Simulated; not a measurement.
# H3LiEu, a composed functional: a self-consistent calculation at fixed positions

Program: an electronic-structure code (development build), plane waves with its own PAW datasets. The cell matches entry 1521435 of the Crystallography Open Database, at 1.019 times its volume per atom.

## Input

Lengths are in Å, energies in eV and positions fractional. Keys for the starting density, mixing and convergence are left out.

```yaml
crystal:
  lattice:
    - [3.811304, 0.0, 0.0]
    - [0.0, 3.811304, 0.0]
    - [0.0, 0.0, 3.811304]
  atoms:
    - { symbol: H, position: [0.5, 0.0, 0.0] }
    - { symbol: H, position: [0.0, 0.5, 0.0] }
    - { symbol: H, position: [0.0, 0.0, 0.5] }
    - { symbol: Li, position: [0.0, 0.0, 0.0] }
    - { symbol: Eu, position: [0.5, 0.5, 0.5] }
kpoints:
  mp_grid: { grid: [5, 5, 5], shift: [0.0, 0.0, 0.0] }
magnetization:
  spin_polarized: false
scf:
  occupations: { method: tetrahedron }
hamiltonian:
  pseudopotentials: { kind: paw }
  xc: { exchange: r2scan, correlation: pbesol }
basis:
  ecutwfc: 500
```

## Result

- Free energy: -9040.8983 eV per cell, -1808.1797 eV per atom (its zero depends on the PAW datasets)
- Valence electrons: 23
- k-points at the start of the run: 63 (the crystal's symmetry wasn't imposed)
- Spin: not polarised

Electrons near each atom are the smooth valence density's integral over a sphere (radii in Å: H 0.66, Li 1.40, Eu 1.40). The spheres may overlap, only waves up to 11 Å⁻¹ are summed, and the values aren't ionic charges.

| Atom | Electrons |
|---|---|
| H 1 | 0.65 |
| H 2 | 0.65 |
| H 3 | 0.65 |
| Li 4 | 3.07 |
| Eu 5 | 14.69 |

Long-wave Fourier components of the smooth valence density, as its integral over the cell times exp(-iG·r), in electrons:

| h k l | d, Å | Re | Im |
|---|---|---|---|
| 0 0 1 | 3.811 | -8.53 | 0.00 |
| 0 1 0 | 3.811 | -8.53 | 0.00 |
| 1 0 0 | 3.811 | -8.53 | 0.00 |
| 0 1 1 | 2.695 | 9.80 | 0.00 |
| 0 1 -1 | 2.695 | 9.81 | 0.00 |
| 1 0 1 | 2.695 | 9.81 | 0.00 |
| 1 0 -1 | 2.695 | 9.80 | 0.00 |
| 1 1 0 | 2.695 | 9.81 | 0.00 |
| 1 -1 0 | 2.695 | 9.80 | 0.00 |
| 1 1 1 | 2.200 | -7.04 | 0.00 |
| 1 1 -1 | 2.200 | -7.04 | 0.00 |
| 1 -1 1 | 2.200 | -7.04 | 0.00 |
| 1 -1 -1 | 2.200 | -7.03 | 0.00 |
| 0 0 2 | 1.906 | 8.31 | 0.00 |

This state isn't known to be the ground state.
